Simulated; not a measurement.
# BiKO6Li6, a composed functional: a self-consistent calculation at fixed positions

Program: an electronic-structure code (development build), plane waves with its own PAW datasets. The cell is a slab in vacuum. It was generated, and needn't be a real material.

## Input

Lengths are in Å, energies in eV and positions fractional. Keys for the starting density, mixing and convergence are left out.

```yaml
crystal:
  lattice:
    - [5.467757, 0.0, 0.0]
    - [-1.019406, 5.351179, 0.0]
    - [0.0, 0.0, 15.790614]
  atoms:
    - { symbol: Bi, position: [0.790146, 0.833421, 0.277452] }
    - { symbol: K, position: [0.455003, 0.415957, 0.102727] }
    - { symbol: O, position: [0.092005, 0.113962, 0.247876] }
    - { symbol: O, position: [0.911466, 0.231565, 0.027008] }
    - { symbol: O, position: [0.258627, 0.867351, 0.035574] }
    - { symbol: O, position: [0.488897, 0.526398, 0.290398] }
    - { symbol: O, position: [0.590952, 0.96705, 0.172268] }
    - { symbol: O, position: [0.942927, 0.635263, 0.168234] }
    - { symbol: Li, position: [0.942545, 0.612389, 0.046278] }
    - { symbol: Li, position: [0.244912, 0.898983, 0.150558] }
    - { symbol: Li, position: [0.430009, 0.156834, 0.282608] }
    - { symbol: Li, position: [0.869389, 0.275814, 0.151298] }
    - { symbol: Li, position: [0.635911, 0.956294, 0.057417] }
    - { symbol: Li, position: [0.126929, 0.461369, 0.266057] }
kpoints:
  mp_grid: { grid: [4, 4, 1], shift: [0.5, 0.0, 0.0] }
magnetization:
  spin_polarized: false
scf:
  occupations: { method: fermi_dirac, width: 0.0155 }
  lower_state_search: "off"
hamiltonian:
  pseudopotentials: { kind: paw }
  xc: { exchange: r2scan, correlation: pbe }
basis:
  ecutwfc: 500
```

## Result

- Free energy: -18595.5169 eV per cell, -1328.2512 eV per atom (its zero depends on the PAW datasets)
- Energy extrapolated to zero smearing: -18595.5069 eV per cell
- Valence electrons: 78
- k-points at the start of the run: 8
- Spin: not polarised

Electrons near each atom are the smooth valence density's integral over a sphere (radii in Å: Bi 1.40, K 1.40, O 0.95, Li 1.40). The spheres may overlap, only waves up to 11 Å⁻¹ are summed, and the values aren't ionic charges.

| Atom | Electrons |
|---|---|
| Bi 1 | 12.87 |
| K 2 | 7.85 |
| O 3 | 5.72 |
| O 4 | 5.47 |
| O 5 | 5.48 |
| O 6 | 5.63 |
| O 7 | 5.70 |
| O 8 | 5.67 |
| Li 9 | 3.17 |
| Li 10 | 3.90 |
| Li 11 | 3.17 |
| Li 12 | 3.45 |
| Li 13 | 3.46 |
| Li 14 | 3.27 |

Long-wave Fourier components of the smooth valence density, as its integral over the cell times exp(-iG·r), in electrons:

| h k l | d, Å | Re | Im |
|---|---|---|---|
| 0 0 1 | 15.791 | 28.7 | -56.4 |
| 0 0 2 | 7.895 | -19.4 | -21.6 |
| 1 0 0 | 5.371 | 2.18 | 7.32 |
| 0 1 0 | 5.351 | 5.77 | 6.30 |
| 0 0 3 | 5.263 | 4.89 | 6.77 |
| 1 0 1 | 5.085 | 10.1 | -1.44 |
| 1 0 -1 | 5.085 | -5.17 | -1.13 |
| 0 1 1 | 5.068 | 9.18 | -5.69 |
| 0 1 -1 | 5.068 | -4.75 | 2.09 |
| 1 0 2 | 4.441 | -0.23 | -7.35 |
| 1 0 -2 | 4.441 | 1.29 | -7.31 |
| 0 1 2 | 4.430 | -3.59 | -7.37 |
| 0 1 -2 | 4.430 | -1.12 | -6.45 |
| 1 -1 0 | 4.205 | 8.00 | 2.75 |

This state isn't known to be the ground state.
